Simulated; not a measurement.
# Tl2NiO2, PBE with spin-orbit coupling: a self-consistent calculation at fixed positions

Program: an electronic-structure code (development build), plane waves with its own PAW datasets. The cell is a known structure type with other elements put in, then strained and with its atoms displaced. It was generated, and needn't be a real material.

## Input

Lengths are in Å, energies in eV and positions fractional. Keys for the starting density, mixing and convergence are left out.

```yaml
crystal:
  lattice:
    - [0.006454, 3.729199, 0.032869]
    - [3.719905, 0.006454, 0.12577]
    - [1.658933, 1.814448, -6.294904]
  atoms:
    - { symbol: Tl, position: [0.722938, 0.659242, 0.672677] }
    - { symbol: Tl, position: [0.299188, 0.347518, 0.314552] }
    - { symbol: Ni, position: [0.011801, 0.99057, 0.983431], spin: 2, spin_axis: [0.24548, 0.26849, -0.93148] }
    - { symbol: O, position: [0.858362, 0.886852, 0.257052] }
    - { symbol: O, position: [0.142952, 0.125866, 0.72521] }
kpoints:
  mp_grid: { grid: [5, 5, 3], shift: [0.5, 0.5, 0.5] }
magnetization:
  noncollinear: true
  spin_orbit: true
scf:
  occupations: { method: gaussian, width: 0.0333 }
hamiltonian:
  pseudopotentials: { kind: paw_fr }
  xc: pbe
basis:
  ecutwfc: 420
```

## Result

- Free energy: -29931.2839 eV per cell, -5986.2568 eV per atom (its zero depends on the PAW datasets)
- Energy extrapolated to zero smearing: -29931.2830 eV per cell
- Valence electrons: 56
- k-points at the start of the run: 75
- Spin: spinor wavefunctions
- Total spin moment of the cell: about (0.7, 1.4, -0.2) μB

Electrons near each atom are the smooth valence density's integral over a sphere (radii in Å: Tl 1.40, Ni 1.38, O 0.95). The spheres may overlap, only waves up to 11 Å⁻¹ are summed, and the values aren't ionic charges. The spin moments are the program's own, under a smooth weight round each atom that overlaps its neighbours', so an atom can show some of a neighbour's spin and they needn't add up to the total.

| Atom | Electrons | Spin moment (x, y, z), μB |
|---|---|---|
| Tl 1 | 11.23 | 0.01, 0.02, 0.00 |
| Tl 2 | 11.21 | 0.01, 0.01, -0.01 |
| Ni 3 | 18.67 | 0.47, 0.88, -0.13 |
| O 4 | 5.59 | 0.16, 0.29, -0.05 |
| O 5 | 5.68 | 0.19, 0.35, -0.05 |

Long-wave Fourier components of the smooth valence density, as its integral over the cell times exp(-iG·r), in electrons:

| h k l | d, Å | Re | Im |
|---|---|---|---|
| 0 0 1 | 6.363 | 5.99 | 1.28 |
| 0 1 0 | 3.630 | 12.6 | 0.78 |
| 1 0 0 | 3.595 | 16.7 | -0.82 |
| 1 0 1 | 3.562 | 8.92 | 1.15 |
| 0 1 1 | 3.504 | 12.0 | 2.28 |
| 0 0 2 | 3.182 | -4.61 | 1.15 |
| 0 1 -1 | 2.890 | 19.9 | -0.77 |
| 1 0 -1 | 2.825 | 18.4 | -3.28 |
| 1 0 2 | 2.777 | 17.9 | 1.18 |
| 0 1 2 | 2.708 | 17.6 | 3.62 |
| 1 1 1 | 2.635 | 32.0 | 0.64 |
| 1 -1 0 | 2.628 | 31.5 | -1.91 |
| 1 1 0 | 2.486 | 4.20 | 0.50 |
| 1 -1 1 | 2.459 | 11.4 | -0.30 |

This state isn't known to be the ground state.
